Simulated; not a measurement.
# F6NaYSr2, r2SCAN: a self-consistent calculation at fixed positions

Program: an electronic-structure code (development build), plane waves with its own PAW datasets. The cell is a known structure type with other elements put in, at an estimated volume. It was generated, and needn't be a real material.

## Input

Lengths are in Å, energies in eV and positions fractional. Keys for the starting density, mixing and convergence are left out.

```yaml
crystal:
  lattice:
    - [0.0, 4.222686, 4.222686]
    - [4.222686, 0.0, 4.222686]
    - [4.222686, 4.222686, 0.0]
  atoms:
    - { symbol: F, position: [0.756, 0.244, 0.244] }
    - { symbol: F, position: [0.244, 0.756, 0.244] }
    - { symbol: F, position: [0.244, 0.756, 0.756] }
    - { symbol: F, position: [0.756, 0.244, 0.756] }
    - { symbol: F, position: [0.244, 0.244, 0.756] }
    - { symbol: F, position: [0.756, 0.756, 0.244] }
    - { symbol: Na, position: [0.5, 0.5, 0.5] }
    - { symbol: "Y", position: [0.0, 0.0, 0.0] }
    - { symbol: Sr, position: [0.25, 0.25, 0.25] }
    - { symbol: Sr, position: [0.75, 0.75, 0.75] }
kpoints:
  mp_grid: { grid: [4, 4, 4], shift: [0.0, 0.0, 0.0] }
magnetization:
  spin_polarized: false
scf:
  occupations: { method: fermi_dirac, width: 0.0695 }
  lower_state_search: "off"
hamiltonian:
  pseudopotentials: { kind: paw }
  xc: r2scan
basis:
  ecutwfc: 500
```

## Result

- Free energy: -17330.6076 eV per cell, -1733.0608 eV per atom (its zero depends on the PAW datasets)
- Energy extrapolated to zero smearing: -17330.5693 eV per cell
- Valence electrons: 82
- k-points at the start of the run: 8
- Spin: not polarised

Electrons near each atom are the smooth valence density's integral over a sphere (radii in Å: F 0.96, Na 1.40, Y 1.40, Sr 1.40). The spheres may overlap, only waves up to 11 Å⁻¹ are summed, and the values aren't ionic charges.

| Atom | Electrons |
|---|---|
| F 1 | 6.78 |
| F 2 | 6.78 |
| F 3 | 6.78 |
| F 4 | 6.78 |
| F 5 | 6.78 |
| F 6 | 6.78 |
| Na 7 | 8.75 |
| Y 8 | 9.58 |
| Sr 9 | 8.00 |
| Sr 10 | 8.00 |

Long-wave Fourier components of the smooth valence density, as its integral over the cell times exp(-iG·r), in electrons:

| h k l | d, Å | Re | Im |
|---|---|---|---|
| 0 0 1 | 4.876 | 1.49 | 0.00 |
| 0 1 0 | 4.876 | 1.49 | 0.00 |
| 1 0 0 | 4.876 | 1.49 | 0.00 |
| 1 1 1 | 4.876 | 1.49 | 0.00 |
| 0 1 1 | 4.223 | 14.5 | 0.00 |
| 1 0 1 | 4.223 | 14.5 | 0.00 |
| 1 1 0 | 4.223 | 14.5 | 0.00 |
| 1 2 1 | 2.986 | 10.1 | 0.00 |
| 2 1 1 | 2.986 | 10.1 | 0.00 |
| 0 1 -1 | 2.986 | 10.1 | 0.00 |
| 1 0 -1 | 2.986 | 10.1 | 0.00 |
| 1 1 2 | 2.986 | 10.1 | 0.00 |
| 1 -1 0 | 2.986 | 10.1 | 0.00 |
| 0 1 2 | 2.546 | -2.24 | 0.00 |

This state isn't known to be the ground state.
